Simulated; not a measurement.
# SiCaB4Li2, a composed functional: a self-consistent calculation at fixed positions

Program: an electronic-structure code (development build), plane waves with its own PAW datasets. The cell is a known structure type with other elements put in, at an estimated volume. It was generated, and needn't be a real material.

## Input

Lengths are in Å, energies in eV and positions fractional. Keys for the starting density, mixing and convergence are left out.

```yaml
crystal:
  lattice:
    - [-2.496382, 2.496382, 3.208149]
    - [2.496382, -2.496382, 3.208149]
    - [2.496382, 2.496382, -3.208149]
  atoms:
    - { symbol: Si, position: [0.0, 0.0, 0.0] }
    - { symbol: Ca, position: [0.5, 0.5, 0.0] }
    - { symbol: B, position: [0.331, 0.331, 0.378] }
    - { symbol: B, position: [0.669, 0.047, 0.0] }
    - { symbol: B, position: [0.953, 0.953, 0.622] }
    - { symbol: B, position: [0.047, 0.669, 0.0] }
    - { symbol: Li, position: [0.75, 0.25, 0.5] }
    - { symbol: Li, position: [0.25, 0.75, 0.5] }
kpoints:
  mp_grid: { grid: [5, 5, 5], shift: [0.0, 0.0, 0.0] }
magnetization:
  spin_polarized: false
scf:
  occupations: { method: fermi_dirac }
  lower_state_search: "off"
hamiltonian:
  pseudopotentials: { kind: paw }
  xc:
    exchange: { pbe: { weight: 1.0, kappa: 1.103, mu: 0.1698 } }
    correlation: pbe
basis:
  ecutwfc: 420
```

## Result

- Free energy: -3441.3256 eV per cell, -430.1657 eV per atom (its zero depends on the PAW datasets)
- Energy extrapolated to zero smearing: -3441.2845 eV per cell
- Valence electrons: 32
- k-points at the start of the run: 18
- Spin: not polarised

Electrons near each atom are the smooth valence density's integral over a sphere (radii in Å: Si 1.40, Ca 1.40, B 1.15, Li 1.40). The spheres may overlap, only waves up to 11 Å⁻¹ are summed, and the values aren't ionic charges.

| Atom | Electrons |
|---|---|
| Si 1 | 5.96 |
| Ca 2 | 8.96 |
| B 3 | 3.00 |
| B 4 | 3.00 |
| B 5 | 3.00 |
| B 6 | 3.00 |
| Li 7 | 3.93 |
| Li 8 | 3.93 |

Long-wave Fourier components of the smooth valence density, as its integral over the cell times exp(-iG·r), in electrons:

| h k l | d, Å | Re | Im |
|---|---|---|---|
| 0 1 0 | 3.940 | -3.05 | 0.00 |
| 0 1 -1 | 3.940 | -3.05 | 0.00 |
| 1 0 0 | 3.940 | -3.05 | 0.00 |
| 1 0 -1 | 3.940 | -3.05 | 0.00 |
| 0 0 1 | 3.530 | 5.00 | 0.00 |
| 1 -1 0 | 3.530 | 5.00 | 0.00 |
| 1 1 -1 | 3.208 | 2.06 | 0.00 |
| 1 -1 1 | 2.496 | 6.02 | 0.00 |
| 1 -1 -1 | 2.496 | 6.02 | 0.00 |
| 0 2 -1 | 2.374 | 8.18 | -2.90 |
| 1 1 0 | 2.374 | 8.18 | 2.90 |
| 1 1 -2 | 2.374 | 8.18 | 2.90 |
| 2 0 -1 | 2.374 | 8.18 | -2.90 |
| 0 1 1 | 2.109 | -4.11 | 1.13 |

This state isn't known to be the ground state.
